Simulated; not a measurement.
# Sn4Ag4La2, r2SCAN: a self-consistent calculation at fixed positions

Program: an electronic-structure code (development build), plane waves with its own PAW datasets. The cell is a known structure type with other elements put in, then strained and with its atoms displaced. It was generated, and needn't be a real material.

## Input

Lengths are in Å, energies in eV and positions fractional. Keys for the starting density, mixing and convergence are left out.

```yaml
crystal:
  lattice:
    - [4.599588, 0.031992, -0.027196]
    - [0.031992, 4.583226, 0.007817]
    - [-0.064023, 0.018402, 10.961086]
  atoms:
    - { symbol: Sn, position: [0.013726, 0.515432, 0.880908] }
    - { symbol: Sn, position: [0.520678, 0.006624, 0.117394] }
    - { symbol: Ag, position: [0.998636, 0.499619, 0.631252] }
    - { symbol: Ag, position: [0.50506, 0.010455, 0.367925] }
    - { symbol: La, position: [0.001722, 0.49324, 0.241738] }
    - { symbol: La, position: [0.492337, 0.990871, 0.761313] }
    - { symbol: Sn, position: [0.993448, 0.994786, 0.500795] }
    - { symbol: Sn, position: [0.506818, 0.493587, 0.499666] }
    - { symbol: Ag, position: [0.98057, 0.99359, 0.000935] }
    - { symbol: Ag, position: [0.502519, 0.488307, 0.999264] }
kpoints:
  mp_grid: { grid: [4, 4, 2], shift: [0.0, 0.5, 0.5] }
magnetization:
  spin_polarized: false
scf:
  occupations: { method: fermi_dirac }
  lower_state_search: "off"
hamiltonian:
  pseudopotentials: { kind: paw }
  xc: r2scan
basis:
  ecutwfc: 500
```

## Result

- Free energy: -67103.3430 eV per cell, -6710.3343 eV per atom (its zero depends on the PAW datasets)
- Energy extrapolated to zero smearing: -67103.2881 eV per cell
- Valence electrons: 154
- k-points at the start of the run: 16
- Spin: not polarised

Electrons near each atom are the smooth valence density's integral over a sphere (radii in Å: Sn 1.40, Ag 1.40, La 1.40). The spheres may overlap, only waves up to 11 Å⁻¹ are summed, and the values aren't ionic charges.

| Atom | Electrons |
|---|---|
| Sn 1 | 12.51 |
| Sn 2 | 12.53 |
| Ag 3 | 18.32 |
| Ag 4 | 18.31 |
| La 5 | 8.11 |
| La 6 | 8.12 |
| Sn 7 | 12.38 |
| Sn 8 | 12.38 |
| Ag 9 | 18.37 |
| Ag 10 | 18.35 |

Long-wave Fourier components of the smooth valence density, as its integral over the cell times exp(-iG·r), in electrons:

| h k l | d, Å | Re | Im |
|---|---|---|---|
| 0 0 1 | 10.960 | 6.12 | 0.05 |
| 0 0 2 | 5.480 | 40.2 | 0.20 |
| 1 0 0 | 4.599 | -0.05 | 3.78 |
| 0 1 0 | 4.583 | 0.04 | -0.98 |
| 1 0 -1 | 4.259 | -2.37 | -22.9 |
| 0 1 1 | 4.233 | -1.99 | -23.6 |
| 1 0 1 | 4.223 | 1.69 | 25.2 |
| 0 1 -1 | 4.223 | 2.64 | 24.9 |
| 0 0 3 | 3.654 | 18.5 | 0.07 |
| 1 0 -2 | 3.543 | -1.91 | 14.2 |
| 0 1 2 | 3.522 | -0.33 | 9.79 |
| 0 1 -2 | 3.510 | 0.55 | -10.8 |
| 1 0 2 | 3.503 | 1.54 | -8.19 |
| 1 1 0 | 3.269 | -8.70 | 7.23 |

This state isn't known to be the ground state.
